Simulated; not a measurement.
# Ag24Na12, PBE: a self-consistent calculation at fixed positions

Program: an electronic-structure code (development build), plane waves with its own PAW datasets. The cell is a slab in vacuum. It was generated, and needn't be a real material.

## Input

Lengths are in Å, energies in eV and positions fractional. Keys for the starting density, mixing and convergence are left out.

```yaml
crystal:
  lattice:
    - [5.624877, 0.0, 0.0]
    - [2.532056, 4.803167, 0.0]
    - [0.0, 0.0, 36.199538]
  atoms:
    - { symbol: Ag, position: [0.722012, 0.696482, 0.012039] }
    - { symbol: Ag, position: [0.018999, 0.022059, 0.149748] }
    - { symbol: Ag, position: [0.272849, 0.464718, 0.271355] }
    - { symbol: Ag, position: [0.603309, 0.797167, 0.412762] }
    - { symbol: Ag, position: [0.002431, 0.113636, 0.547412] }
    - { symbol: Ag, position: [0.290922, 0.50435, 0.667827] }
    - { symbol: Ag, position: [0.207125, 0.695429, 0.025025] }
    - { symbol: Ag, position: [0.47511, 0.056438, 0.141071] }
    - { symbol: Ag, position: [0.838884, 0.374725, 0.289298] }
    - { symbol: Ag, position: [0.199159, 0.756927, 0.417894] }
    - { symbol: Ag, position: [0.592685, 0.103323, 0.551197] }
    - { symbol: Ag, position: [0.802545, 0.487659, 0.664526] }
    - { symbol: Ag, position: [0.911349, 0.799317, 0.084324] }
    - { symbol: Ag, position: [0.12868, 0.301878, 0.202036] }
    - { symbol: Ag, position: [0.487745, 0.584479, 0.343361] }
    - { symbol: Ag, position: [0.947777, 0.963467, 0.4725] }
    - { symbol: Ag, position: [0.091019, 0.422582, 0.602209] }
    - { symbol: Ag, position: [0.488581, 0.613129, 0.748943] }
    - { symbol: Ag, position: [0.685573, 0.195073, 0.028651] }
    - { symbol: Ag, position: [0.978393, 0.61254, 0.150195] }
    - { symbol: Ag, position: [0.369995, 0.86609, 0.295712] }
    - { symbol: Ag, position: [0.645521, 0.306918, 0.414493] }
    - { symbol: Ag, position: [0.993729, 0.600753, 0.546035] }
    - { symbol: Ag, position: [0.305168, 0.944868, 0.675098] }
    - { symbol: Na, position: [0.212489, 0.191053, 0.075353] }
    - { symbol: Na, position: [0.448187, 0.561715, 0.197219] }
    - { symbol: Na, position: [0.915871, 0.912845, 0.335948] }
    - { symbol: Na, position: [0.103952, 0.28668, 0.45052] }
    - { symbol: Na, position: [0.461917, 0.65477, 0.582535] }
    - { symbol: Na, position: [0.79912, 0.032103, 0.723661] }
    - { symbol: Na, position: [0.498577, 0.553846, 0.115147] }
    - { symbol: Na, position: [0.838672, 0.887196, 0.244821] }
    - { symbol: Na, position: [0.104637, 0.315907, 0.357328] }
    - { symbol: Na, position: [0.476204, 0.646203, 0.485407] }
    - { symbol: Na, position: [0.812851, 0.981509, 0.619302] }
    - { symbol: Na, position: [0.195565, 0.411958, 0.751554] }
kpoints:
  mp_grid: { grid: [4, 4, 1], shift: [0.5, 0.0, 0.0] }
magnetization:
  spin_polarized: false
scf:
  occupations: { method: cold, width: 0.0568 }
  lower_state_search: "off"
hamiltonian:
  pseudopotentials: { kind: paw }
  xc: pbe
basis:
  ecutwfc: 420
```

## Result

- Free energy: -200000.3573 eV per cell, -5555.5655 eV per atom (its zero depends on the PAW datasets)
- Energy extrapolated to zero smearing: -200000.3558 eV per cell
- Valence electrons: 564
- k-points at the start of the run: 8
- Spin: not polarised

Electrons near each atom are the smooth valence density's integral over a sphere (radii in Å: Ag 1.40, Na 1.40). The spheres may overlap, only waves up to 11 Å⁻¹ are summed, and the values aren't ionic charges.

| Atom | Electrons |
|---|---|
| Ag 1 | 17.97 |
| Ag 2 | 18.26 |
| Ag 3 | 18.06 |
| Ag 4 | 18.19 |
| Ag 5 | 18.25 |
| Ag 6 | 18.13 |
| Ag 7 | 18.02 |
| Ag 8 | 18.11 |
| Ag 9 | 18.08 |
| Ag 10 | 18.36 |
| Ag 11 | 18.20 |
| Ag 12 | 18.04 |
| Ag 13 | 18.14 |
| Ag 14 | 18.16 |
| Ag 15 | 18.38 |
| Ag 16 | 18.19 |
| Ag 17 | 18.37 |
| Ag 18 | 17.98 |
| Ag 19 | 18.01 |
| Ag 20 | 18.41 |
| Ag 21 | 18.37 |
| Ag 22 | 18.17 |
| Ag 23 | 18.39 |
| Ag 24 | 18.07 |
| Na 25 | 8.32 |
| Na 26 | 8.32 |
| Na 27 | 8.36 |
| Na 28 | 8.47 |
| Na 29 | 8.34 |
| Na 30 | 8.24 |
| Na 31 | 8.36 |
| Na 32 | 8.31 |
| Na 33 | 8.32 |
| Na 34 | 8.36 |
| Na 35 | 8.37 |
| Na 36 | 8.39 |

Long-wave Fourier components of the smooth valence density, as its integral over the cell times exp(-iG·r), in electrons:

| h k l | d, Å | Re | Im |
|---|---|---|---|
| 0 0 1 | 36.200 | -101 | -105 |
| 0 0 2 | 18.100 | 10.8 | -115 |
| 0 0 3 | 12.066 | 49.9 | -51.3 |
| 0 0 4 | 9.050 | 0.13 | -10.4 |
| 0 0 5 | 7.240 | 3.28 | 1.28 |
| 0 0 6 | 6.033 | 8.22 | -8.03 |
| 0 0 7 | 5.171 | 105 | -18.3 |
| 1 0 0 | 4.976 | 27.2 | -14.2 |
| 1 0 1 | 4.929 | -10.6 | -5.73 |
| 1 0 -1 | 4.929 | -0.96 | 22.7 |
| 0 1 0 | 4.803 | -37.2 | 40.5 |
| 1 0 2 | 4.798 | 15.8 | -0.38 |
| 1 0 -2 | 4.798 | 39.7 | 102 |
| 0 1 1 | 4.761 | 15.8 | -0.78 |

This state isn't known to be the ground state.
